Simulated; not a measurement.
# Ge3Yb3Au3, PBE: a self-consistent calculation at fixed positions

Program: an electronic-structure code (development build), plane waves with its own PAW datasets. The cell is a known structure type with other elements put in, at an estimated volume. It was generated, and needn't be a real material.

## Input

Lengths are in Å, energies in eV and positions fractional. Keys for the starting density, mixing and convergence are left out.

```yaml
crystal:
  lattice:
    - [7.09331255, 0.0, 0.0]
    - [-3.54665627, 6.14299212, 0.0]
    - [0.0, 0.0, 4.16271007]
  atoms:
    - { symbol: Ge, position: [0.0, 0.0, 0.0] }
    - { symbol: Yb, position: [0.58159, 0.0, 0.0] }
    - { symbol: Yb, position: [0.41841, 0.41841, 0.0] }
    - { symbol: Yb, position: [0.0, 0.58159, 0.0] }
    - { symbol: Ge, position: [0.3333, 0.6667, 0.5] }
    - { symbol: Ge, position: [0.6667, 0.3333, 0.5] }
    - { symbol: Au, position: [0.25011, 0.0, 0.5] }
    - { symbol: Au, position: [0.74989, 0.74989, 0.5] }
    - { symbol: Au, position: [0.0, 0.25011, 0.5] }
kpoints:
  mp_grid: { grid: [3, 3, 4], shift: [0.0, 0.0, 0.0] }
magnetization:
  spin_polarized: true
scf:
  occupations: { method: fermi_dirac }
hamiltonian:
  pseudopotentials: { kind: paw }
  xc: pbe
basis:
  ecutwfc: 420
```

## Result

- Free energy: -93724.1069 eV per cell, -10413.7897 eV per atom (its zero depends on the PAW datasets)
- Energy extrapolated to zero smearing: -93723.8988 eV per cell
- Valence electrons: 171
- k-points at the start of the run: 12
- Spin: collinear, with every site's spin moment under 0.01 μB

Electrons near each atom are the smooth valence density's integral over a sphere (radii in Å: Ge 1.40, Yb 1.40, Au 1.40). The spheres may overlap, only waves up to 11 Å⁻¹ are summed, and the values aren't ionic charges.

| Atom | Electrons |
|---|---|
| Ge 1 | 12.98 |
| Yb 2 | 22.06 |
| Yb 3 | 22.06 |
| Yb 4 | 22.06 |
| Ge 5 | 13.05 |
| Ge 6 | 13.05 |
| Au 7 | 17.90 |
| Au 8 | 17.90 |
| Au 9 | 17.90 |

Long-wave Fourier components of the smooth valence density, as its integral over the cell times exp(-iG·r), in electrons:

| h k l | d, Å | Re | Im |
|---|---|---|---|
| 0 1 0 | 6.143 | 0.74 | 0.00 |
| 1 0 0 | 6.143 | 0.74 | 0.00 |
| 1 -1 0 | 6.143 | 0.73 | 0.00 |
| 0 0 1 | 4.163 | 2.54 | 0.00 |
| 1 1 0 | 3.547 | -3.52 | 6.27 |
| 1 -2 0 | 3.547 | -3.52 | 6.27 |
| 2 -1 0 | 3.547 | -3.52 | -6.27 |
| 0 1 1 | 3.446 | -5.35 | 0.00 |
| 0 1 -1 | 3.446 | -5.35 | 0.00 |
| 1 0 1 | 3.446 | -5.35 | 0.00 |
| 1 0 -1 | 3.446 | -5.35 | 0.00 |
| 1 -1 1 | 3.446 | -5.34 | 0.00 |
| 1 -1 -1 | 3.446 | -5.34 | 0.00 |
| 0 2 0 | 3.071 | 21.8 | 0.00 |

This state isn't known to be the ground state.
